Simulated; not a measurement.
# SbCuMg, r2SCAN: a self-consistent calculation at fixed positions

Program: an electronic-structure code (development build), plane waves with its own PAW datasets. The cell is a crystal's, with a point defect. It was generated, and needn't be a real material.

## Input

Lengths are in Å, energies in eV and positions fractional. Keys for the starting density, mixing and convergence are left out.

```yaml
crystal:
  lattice:
    - [0.066062, 2.923844, 2.916462]
    - [3.037843, -0.021801, 3.004325]
    - [3.080744, 3.054607, -0.064702]
  atoms:
    - { symbol: Sb, position: [0.977915, 0.049251, 0.002576] }
    - { symbol: Cu, position: [0.486641, 0.54177, 0.438222] }
    - { symbol: Mg, position: [0.298009, 0.231383, 0.246798] }
kpoints:
  mp_grid: { grid: [5, 5, 5], shift: [0.0, 0.5, 0.0] }
magnetization:
  spin_polarized: false
scf:
  occupations: { method: fermi_dirac }
  lower_state_search: "off"
hamiltonian:
  pseudopotentials: { kind: paw }
  xc: r2scan
basis:
  ecutwfc: 500
```

## Result

- Free energy: -15055.2573 eV per cell, -5018.4191 eV per atom (its zero depends on the PAW datasets)
- Energy extrapolated to zero smearing: -15055.2398 eV per cell
- Valence electrons: 44
- k-points at the start of the run: 63
- Spin: not polarised

Electrons near each atom are the smooth valence density's integral over a sphere (radii in Å: Sb 1.40, Cu 1.40, Mg 1.40). The spheres may overlap, only waves up to 11 Å⁻¹ are summed, and the values aren't ionic charges.

| Atom | Electrons |
|---|---|
| Sb 1 | 13.42 |
| Cu 2 | 18.52 |
| Mg 3 | 9.63 |

Long-wave Fourier components of the smooth valence density, as the integral over the cell of the density times exp(-iG·r), in electrons:

| h k l | d, Å | Re | Im |
|---|---|---|---|
| 0 0 1 | 3.563 | -4.14 | -13.7 |
| 0 1 0 | 3.496 | -4.53 | -6.54 |
| 1 1 1 | 3.461 | -4.09 | 2.34 |
| 1 0 0 | 3.361 | -7.83 | -7.02 |
| 0 1 1 | 3.025 | 16.0 | -2.01 |
| 1 0 1 | 2.996 | 15.0 | 9.76 |
| 1 1 0 | 2.990 | 16.1 | -2.78 |
| 0 1 -1 | 2.172 | 21.8 | -8.64 |
| 1 1 2 | 2.168 | 22.2 | 4.69 |
| 1 2 1 | 2.136 | 23.4 | -3.90 |
| 1 0 -1 | 2.117 | 23.1 | -4.50 |
| 1 -1 0 | 2.091 | 22.0 | 4.27 |
| 2 1 1 | 2.064 | 22.4 | 0.50 |
| 1 0 2 | 1.851 | -0.29 | -2.31 |

This state isn't known to be the ground state.
